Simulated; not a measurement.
# Pd2Pr, r2SCAN: a self-consistent calculation at fixed positions

Program: an electronic-structure code (development build), plane waves with its own PAW datasets. The cell is a known structure type with other elements put in, then strained and with its atoms displaced. It was generated, and needn't be a real material.

## Input

Lengths are in Å, energies in eV and positions fractional. Keys for the starting density, mixing and convergence are left out.

```yaml
crystal:
  lattice:
    - [-0.0004, 4.271121, -0.010221]
    - [4.288465, -0.0004, -0.01049]
    - [2.156511, 2.147519, -5.093823]
  atoms:
    - { symbol: Pd, position: [0.728381, 0.246988, 0.520545] }
    - { symbol: Pd, position: [0.260633, 0.757681, 0.481135] }
    - { symbol: Pr, position: [0.992419, 0.968573, 0.02002] }
kpoints:
  mp_grid: { grid: [5, 5, 4], shift: [0.5, 0.0, 0.5] }
magnetization:
  spin_polarized: false
scf:
  occupations: { method: gaussian, width: 0.0183 }
  lower_state_search: standard
hamiltonian:
  pseudopotentials: { kind: paw }
  xc: r2scan
basis:
  ecutwfc: 500
```

## Result

- Free energy: -20918.4891 eV per cell, -6972.8297 eV per atom (its zero depends on the PAW datasets)
- Energy extrapolated to zero smearing: -20918.4862 eV per cell
- Valence electrons: 49
- k-points at the start of the run: 50
- Spin: not polarised

Electrons near each atom are the smooth valence density's integral over a sphere (radii in Å: Pd 1.40, Pr 1.40). The spheres may overlap, only waves up to 11 Å⁻¹ are summed, and the values aren't ionic charges.

| Atom | Electrons |
|---|---|
| Pd 1 | 17.06 |
| Pd 2 | 17.06 |
| Pr 3 | 10.24 |

Long-wave Fourier components of the smooth valence density, as its integral over the cell times exp(-iG·r), in electrons:

| h k l | d, Å | Re | Im |
|---|---|---|---|
| 0 0 1 | 5.083 | -21.6 | -1.02 |
| 0 1 1 | 3.958 | 10.1 | 0.48 |
| 1 0 1 | 3.945 | 6.88 | -0.61 |
| 0 1 0 | 3.944 | 8.37 | 1.46 |
| 1 0 0 | 3.931 | 4.68 | 0.27 |
| 1 -1 0 | 3.026 | -17.7 | -2.02 |
| 1 1 1 | 3.026 | -17.7 | 0.35 |
| 0 1 2 | 2.665 | 0.20 | -0.15 |
| 1 0 2 | 2.661 | 7.65 | -0.87 |
| 0 1 -1 | 2.653 | 1.11 | 1.51 |
| 1 0 -1 | 2.649 | 9.23 | 0.98 |
| 1 1 2 | 2.608 | 25.0 | 0.19 |
| 1 -1 -1 | 2.601 | 24.6 | 0.95 |
| 1 -1 1 | 2.600 | 24.8 | -0.32 |

This state isn't known to be the ground state.
